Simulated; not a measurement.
# Sc2Mn2V2F8, a composed functional +U: a self-consistent calculation at fixed positions

Program: an electronic-structure code (development build), plane waves with its own PAW datasets. The cell is a known structure type with other elements put in, then strained and with its atoms displaced. It was generated, and needn't be a real material.

## Input

Lengths are in Å, energies in eV and positions fractional. Keys for the starting density, mixing and convergence are left out.

```yaml
crystal:
  lattice:
    - [3.114263, 4.728939, -0.017408]
    - [3.226394, -4.802874, 0.026131]
    - [-0.009629, 0.031691, -7.001112]
  atoms:
    - { symbol: Sc, position: [0.64307, 0.321081, 0.753258] }
    - { symbol: Sc, position: [0.306165, 0.661275, 0.259709] }
    - { symbol: Mn, position: [0.993463, 0.004821, 0.009407] }
    - { symbol: Mn, position: [0.000868, 1.2e-05, 0.500827] }
    - { symbol: V, position: [0.335605, 0.650358, 0.761273] }
    - { symbol: V, position: [0.653295, 0.363325, 0.24878] }
    - { symbol: F, position: [0.721692, 0.757795, 0.75494] }
    - { symbol: F, position: [0.266293, 0.248532, 0.233539] }
    - { symbol: F, position: [0.767345, 0.754349, 0.266] }
    - { symbol: F, position: [0.257128, 0.285845, 0.774042] }
    - { symbol: F, position: [0.246428, 0.749305, 0.968985] }
    - { symbol: F, position: [0.746658, 0.251738, 0.478694] }
    - { symbol: F, position: [0.755745, 0.27911, 0.043328] }
    - { symbol: F, position: [0.241887, 0.764209, 0.535407] }
kpoints:
  mp_grid: { grid: [4, 4, 3], shift: [0.5, 0.0, 0.5] }
magnetization:
  spin_polarized: false
scf:
  occupations: { method: fermi_dirac }
  lower_state_search: "off"
hamiltonian:
  pseudopotentials: { kind: paw }
  xc: { exchange: r2scan, correlation: pbesol }
  hubbard:
    projectors: all-electron-ortho-atomic
    sites:
      - { species: Mn, l: d, u_eff: 1.44 }
      - { species: V, l: d, u_eff: 2.26 }
basis:
  ecutwfc: 500
```

## Result

- Free energy: -24425.6036 eV per cell, -1744.6860 eV per atom (its zero depends on the PAW datasets)
- Energy extrapolated to zero smearing: -24425.4755 eV per cell
- Valence electrons: 134
- k-points at the start of the run: 24
- Spin: not polarised

Electrons near each atom are the smooth valence density's integral over a sphere (radii in Å: Sc 1.40, Mn 1.40, V 1.40, F 0.96). The spheres may overlap, only waves up to 11 Å⁻¹ are summed, and the values aren't ionic charges.

| Atom | Electrons |
|---|---|
| Sc 1 | 9.50 |
| Sc 2 | 9.44 |
| Mn 3 | 13.90 |
| Mn 4 | 13.90 |
| V 5 | 13.17 |
| V 6 | 13.09 |
| F 7 | 6.75 |
| F 8 | 6.76 |
| F 9 | 6.74 |
| F 10 | 6.78 |
| F 11 | 6.87 |
| F 12 | 6.80 |
| F 13 | 6.88 |
| F 14 | 6.81 |

Eigenvalues of the Hubbard occupation matrices (for one spin):

- Mn 3 3d: 0.03 0.04 0.96 0.97 0.98
- Mn 4 3d: 0.03 0.04 0.95 0.97 0.98
- V 5 3d: 0.08 0.09 0.14 0.54 0.92
- V 6 3d: 0.07 0.09 0.14 0.54 0.91

Long-wave Fourier components of the smooth valence density, as its integral over the cell times exp(-iG·r), in electrons:

| h k l | d, Å | Re | Im |
|---|---|---|---|
| 0 0 1 | 7.001 | 1.47 | -0.70 |
| 0 1 0 | 5.336 | 2.61 | 0.04 |
| 1 0 0 | 5.222 | 5.13 | -1.33 |
| 1 -1 0 | 4.765 | 9.95 | -1.37 |
| 0 1 -1 | 4.259 | 5.26 | -2.00 |
| 0 1 1 | 4.229 | -9.24 | -2.04 |
| 1 0 1 | 4.191 | 8.05 | -5.21 |
| 1 0 -1 | 4.180 | -8.72 | 2.03 |
| 1 -1 1 | 3.956 | -8.09 | 0.17 |
| 1 -1 -1 | 3.923 | 10.3 | 2.25 |
| 0 0 2 | 3.500 | -11.5 | 1.16 |
| 1 1 0 | 3.170 | 51.6 | 3.53 |
| 0 1 -2 | 2.937 | 40.5 | 1.78 |
| 0 1 2 | 2.917 | 33.4 | -3.05 |

This state isn't known to be the ground state.
